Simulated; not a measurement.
# Bi4Nd2Au2, PBE: a self-consistent calculation at fixed positions

Program: an electronic-structure code (development build), plane waves with its own PAW datasets. The cell is strained, with displaced atoms. It was generated, and needn't be a real material.

## Input

Lengths are in Å, energies in eV and positions fractional. Keys for the starting density, mixing and convergence are left out.

```yaml
crystal:
  lattice:
    - [4.550227, 0.035557, 0.004314]
    - [0.035557, 4.600145, -0.029849]
    - [0.009242, -0.063946, 9.746145]
  atoms:
    - { symbol: Bi, position: [0.213932, 0.272846, 0.837259], spin: 0.0 }
    - { symbol: Bi, position: [0.730279, 0.762448, 0.198512], spin: 0.0 }
    - { symbol: Nd, position: [0.715634, 0.662688, 0.750028], spin: 3.0 }
    - { symbol: Nd, position: [0.251927, 0.259931, 0.242617], spin: -3.0 }
    - { symbol: Bi, position: [0.795334, 0.309342, 0.489639], spin: 0.0 }
    - { symbol: Bi, position: [0.225768, 0.745185, 0.516436], spin: 0.0 }
    - { symbol: Au, position: [0.701566, 0.331039, 0.979594], spin: 0.0 }
    - { symbol: Au, position: [0.198255, 0.764033, 0.974693], spin: 0.0 }
kpoints:
  mp_grid: { grid: [4, 4, 2], shift: [0.5, 0.0, 0.5] }
magnetization:
  spin_polarized: true
scf:
  occupations: { method: fermi_dirac }
hamiltonian:
  pseudopotentials: { kind: paw }
  xc: pbe
basis:
  ecutwfc: 420
```

## Result

- Free energy: -90549.0053 eV per cell, -11318.6257 eV per atom (its zero depends on the PAW datasets)
- Energy extrapolated to zero smearing: -90548.8699 eV per cell
- Valence electrons: 126
- k-points at the start of the run: 16
- Spin: collinear
- Total spin moment of the cell: about 0.0 μB

Electrons near each atom are the smooth valence density's integral over a sphere (radii in Å: Bi 1.40, Nd 1.40, Au 1.40). The spheres may overlap, only waves up to 11 Å⁻¹ are summed, and the values aren't ionic charges. The spin moments are the program's own, from other spheres that don't overlap.

| Atom | Electrons | Spin moment, μB |
|---|---|---|
| Bi 1 | 13.17 | -0.01 |
| Bi 2 | 12.93 | 0.02 |
| Nd 3 | 11.74 | 3.21 |
| Nd 4 | 11.59 | -3.33 |
| Bi 5 | 12.99 | 0.00 |
| Bi 6 | 12.96 | 0.01 |
| Au 7 | 18.04 | 0.01 |
| Au 8 | 17.98 | 0.00 |

Long-wave Fourier components of the smooth valence density, as its integral over the cell times exp(-iG·r), in electrons:

| h k l | d, Å | Re | Im |
|---|---|---|---|
| 0 0 1 | 9.745 | 20.2 | 4.39 |
| 0 0 2 | 4.873 | 17.9 | 10.3 |
| 0 1 0 | 4.599 | -17.0 | 1.36 |
| 1 0 0 | 4.550 | 4.00 | -0.22 |
| 0 1 -1 | 4.181 | -1.72 | 5.40 |
| 0 1 1 | 4.139 | -2.64 | -8.18 |
| 1 0 1 | 4.126 | -0.74 | -0.44 |
| 1 0 -1 | 4.119 | -6.15 | -3.50 |
| 0 1 -2 | 3.367 | -18.1 | 2.96 |
| 1 0 2 | 3.329 | 15.5 | 0.08 |
| 0 1 2 | 3.323 | 10.1 | -3.24 |
| 1 0 -2 | 3.322 | -4.44 | -5.53 |
| 1 1 0 | 3.260 | 10.3 | -8.97 |
| 0 0 3 | 3.248 | -10.4 | 16.9 |

This state isn't known to be the ground state. An open f shell has many self-consistent states, and a run often ends in a higher one.
